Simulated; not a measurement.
# LuS2Na, r2SCAN: a self-consistent calculation at fixed positions

Program: an electronic-structure code (development build), plane waves with its own PAW datasets. The cell is a slab in vacuum. It was generated, and needn't be a real material.

## Input

Lengths are in Å, energies in eV and positions fractional. Keys for the starting density, mixing and convergence are left out.

```yaml
crystal:
  lattice:
    - [3.849233, 0.0, 0.0]
    - [2.090214, -3.259355, 0.0]
    - [0.0, 0.0, 22.18541407]
  atoms:
    - { symbol: Lu, position: [0.70308, 0.709715, 0.61686539] }
    - { symbol: S, position: [0.023185, 0.082018, 0.55732084] }
    - { symbol: S, position: [0.694393, 0.684632, 0.38313461] }
    - { symbol: Na, position: [0.416102, 0.392597, 0.46470001] }
kpoints:
  mp_grid: { grid: [6, 6, 1], shift: [0.5, 0.5, 0.0] }
magnetization:
  spin_polarized: false
scf:
  occupations: { method: fermi_dirac }
  lower_state_search: "off"
hamiltonian:
  pseudopotentials: { kind: paw }
  xc: r2scan
efield:
  axis: 3
  dipole_correction: true
basis:
  ecutwfc: 500
```

## Result

- Free energy: -18045.7336 eV per cell, -4511.4334 eV per atom (its zero depends on the PAW datasets)
- Energy extrapolated to zero smearing: -18045.6482 eV per cell
- Valence electrons: 46
- k-points at the start of the run: 18
- Spin: not polarised

Electrons near each atom are the smooth valence density's integral over a sphere (radii in Å: Lu 1.40, S 1.32, Na 1.40). The spheres may overlap, only waves up to 11 Å⁻¹ are summed, and the values aren't ionic charges.

| Atom | Electrons |
|---|---|
| Lu 1 | 22.86 |
| S 2 | 5.53 |
| S 3 | 4.88 |
| Na 4 | 8.29 |

Long-wave Fourier components of the smooth valence density, as its integral over the cell times exp(-iG·r), in electrons:

| h k l | d, Å | Re | Im |
|---|---|---|---|
| 0 0 1 | 22.185 | -37.0 | 12.7 |
| 0 0 2 | 11.093 | 15.1 | -18.2 |
| 0 0 3 | 7.395 | 7.68 | 13.8 |
| 0 0 4 | 5.546 | -20.3 | -2.03 |
| 0 0 5 | 4.437 | 18.9 | -11.0 |
| 0 0 6 | 3.698 | -7.32 | 19.1 |
| 1 1 0 | 3.387 | -12.7 | -7.10 |
| 1 1 1 | 3.349 | 15.3 | -4.41 |
| 1 1 -1 | 3.349 | 1.36 | 12.6 |
| 0 1 0 | 3.259 | -8.43 | 14.2 |
| 1 0 0 | 3.240 | -9.14 | 15.9 |
| 1 1 2 | 3.240 | -9.04 | 15.6 |
| 1 1 -2 | 3.240 | 13.4 | -9.41 |
| 0 1 1 | 3.225 | -3.13 | -9.34 |

This state isn't known to be the ground state.
